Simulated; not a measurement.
# Ti2Br2Yb2, r2SCAN0: a self-consistent calculation at fixed positions

Program: an electronic-structure code (development build), plane waves with its own PAW datasets. The cell is a known structure type with other elements put in, at an estimated volume. It was generated, and needn't be a real material.

## Input

Lengths are in Å, energies in eV and positions fractional. Keys for the starting density, mixing and convergence are left out.

```yaml
crystal:
  lattice:
    - [4.32427242, 0.0, 0.0]
    - [0.0, 4.32427242, 0.0]
    - [0.0, 0.0, 8.13264589]
  atoms:
    - { symbol: Ti, position: [0.75, 0.25, 0.0], spin: 1.0 }
    - { symbol: Ti, position: [0.25, 0.75, 0.0], spin: -1.0 }
    - { symbol: Br, position: [0.25, 0.25, 0.2491], spin: 0.0 }
    - { symbol: Br, position: [0.75, 0.75, 0.7509], spin: 0.0 }
    - { symbol: Yb, position: [0.25, 0.25, 0.6569], spin: 1.0 }
    - { symbol: Yb, position: [0.75, 0.75, 0.3431], spin: -1.0 }
kpoints:
  mp_grid: { grid: [4, 4, 3], shift: [0, 0, 0] }
magnetization:
  spin_polarized: true
scf:
  occupations: { method: fermi_dirac }
hamiltonian:
  pseudopotentials: { kind: paw }
  xc: r2scan0
total_charge: 2
basis:
  ecutwfc: 500
```

## Result

- Free energy: -38216.2733 eV per cell, -6369.3789 eV per atom (its zero depends on the PAW datasets)
- Energy extrapolated to zero smearing: -38216.2713 eV per cell
- Valence electrons: 84
- k-points at the start of the run: 18
- Spin: collinear
- Total spin moment of the cell: about 0.0 μB

Electrons near each atom are the smooth valence density's integral over a sphere (radii in Å: Ti 1.40, Br 1.40, Yb 1.40). The spheres may overlap, only waves up to 11 Å⁻¹ are summed, and the values aren't ionic charges. The spin moments are the program's own, from other spheres that don't overlap.

| Atom | Electrons | Spin moment, μB |
|---|---|---|
| Ti 1 | 10.48 | 1.52 |
| Ti 2 | 10.48 | -1.52 |
| Br 3 | 6.07 | 0.00 |
| Br 4 | 6.07 | 0.00 |
| Yb 5 | 21.94 | 0.00 |
| Yb 6 | 21.94 | 0.00 |

Long-wave Fourier components of the smooth valence density, as its integral over the cell times exp(-iG·r), in electrons:

| h k l | d, Å | Re | Im |
|---|---|---|---|
| 0 0 1 | 8.133 | -2.41 | 0.00 |
| 0 0 2 | 4.066 | -5.76 | 0.00 |
| 0 1 1 | 3.818 | 23.2 | 0.00 |
| 0 1 -1 | 3.818 | -23.2 | 0.00 |
| 1 0 1 | 3.818 | 23.2 | 0.00 |
| 1 0 -1 | 3.818 | -23.2 | 0.00 |
| 1 1 0 | 3.058 | -25.0 | 0.00 |
| 1 -1 0 | 3.058 | 25.0 | 0.00 |
| 0 1 2 | 2.962 | -29.9 | 0.00 |
| 0 1 -2 | 2.962 | 29.9 | 0.00 |
| 1 0 2 | 2.962 | -29.9 | 0.00 |
| 1 0 -2 | 2.962 | 29.9 | 0.00 |
| 1 1 1 | 2.862 | 31.8 | 0.00 |
| 1 1 -1 | 2.862 | 31.8 | 0.00 |

This state isn't known to be the ground state.
